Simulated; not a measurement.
# In3Rh3Sm3, LDA: a self-consistent calculation at fixed positions

Program: an electronic-structure code (development build), plane waves with its own PAW datasets. The cell is strained, with displaced atoms. It was generated, and needn't be a real material.

## Input

Lengths are in Å, energies in eV and positions fractional. Keys for the starting density, mixing and convergence are left out.

```yaml
crystal:
  lattice:
    - [3.744171, 6.562409, 0.000952]
    - [-3.72545, 6.5516, 0.062054]
    - [-0.032345, 0.019257, 3.986816]
  atoms:
    - { symbol: In, position: [0.753564, 0.237837, 0.027616] }
    - { symbol: In, position: [0.255899, 0.033302, 0.020472] }
    - { symbol: In, position: [0.016312, 0.709005, 0.045166] }
    - { symbol: Rh, position: [0.007563, 0.998962, 0.471145] }
    - { symbol: Rh, position: [0.34118, 0.308642, 0.978194] }
    - { symbol: Rh, position: [0.614767, 0.679157, 0.009491] }
    - { symbol: Sm, position: [0.423171, 0.544105, 0.525877] }
    - { symbol: Sm, position: [0.540082, 0.023812, 0.550418] }
    - { symbol: Sm, position: [0.038134, 0.376241, 0.462526] }
kpoints:
  mp_grid: { grid: [3, 3, 5], shift: [0.5, 0.0, 0.0] }
magnetization:
  spin_polarized: false
scf:
  occupations: { method: fermi_dirac }
  lower_state_search: "off"
hamiltonian:
  pseudopotentials: { kind: paw }
  xc: lda
basis:
  ecutwfc: 420
```

## Result

- Free energy: -59344.5234 eV per cell, -6593.8359 eV per atom (its zero depends on the PAW datasets)
- Energy extrapolated to zero smearing: -59343.3947 eV per cell
- Valence electrons: 138
- k-points at the start of the run: 23
- Spin: not polarised

Electrons near each atom are the smooth valence density's integral over a sphere (radii in Å: In 1.40, Rh 1.40, Sm 1.40). The spheres may overlap, only waves up to 11 Å⁻¹ are summed, and the values aren't ionic charges.

| Atom | Electrons |
|---|---|
| In 1 | 11.67 |
| In 2 | 11.90 |
| In 3 | 11.56 |
| Rh 4 | 16.24 |
| Rh 5 | 16.60 |
| Rh 6 | 16.17 |
| Sm 7 | 13.80 |
| Sm 8 | 13.92 |
| Sm 9 | 13.86 |

Long-wave Fourier components of the smooth valence density, as its integral over the cell times exp(-iG·r), in electrons:

| h k l | d, Å | Re | Im |
|---|---|---|---|
| 1 1 0 | 6.557 | -2.03 | -1.08 |
| 1 0 0 | 6.498 | -5.47 | -10.9 |
| 0 1 0 | 6.482 | 2.94 | -11.0 |
| 0 0 1 | 3.986 | 8.69 | -4.18 |
| 2 1 0 | 3.777 | 16.6 | 10.9 |
| 1 2 0 | 3.768 | 9.41 | 0.70 |
| 1 -1 0 | 3.734 | 17.5 | 2.52 |
| 0 1 1 | 3.425 | -6.27 | 2.97 |
| 1 1 1 | 3.421 | -13.0 | -4.87 |
| 1 0 -1 | 3.412 | -12.1 | 13.5 |
| 1 1 -1 | 3.392 | -6.19 | 1.25 |
| 1 0 1 | 3.384 | -9.45 | -9.34 |
| 0 1 -1 | 3.367 | -8.62 | 2.76 |
| 2 2 0 | 3.278 | 11.0 | 1.63 |

This state isn't known to be the ground state.
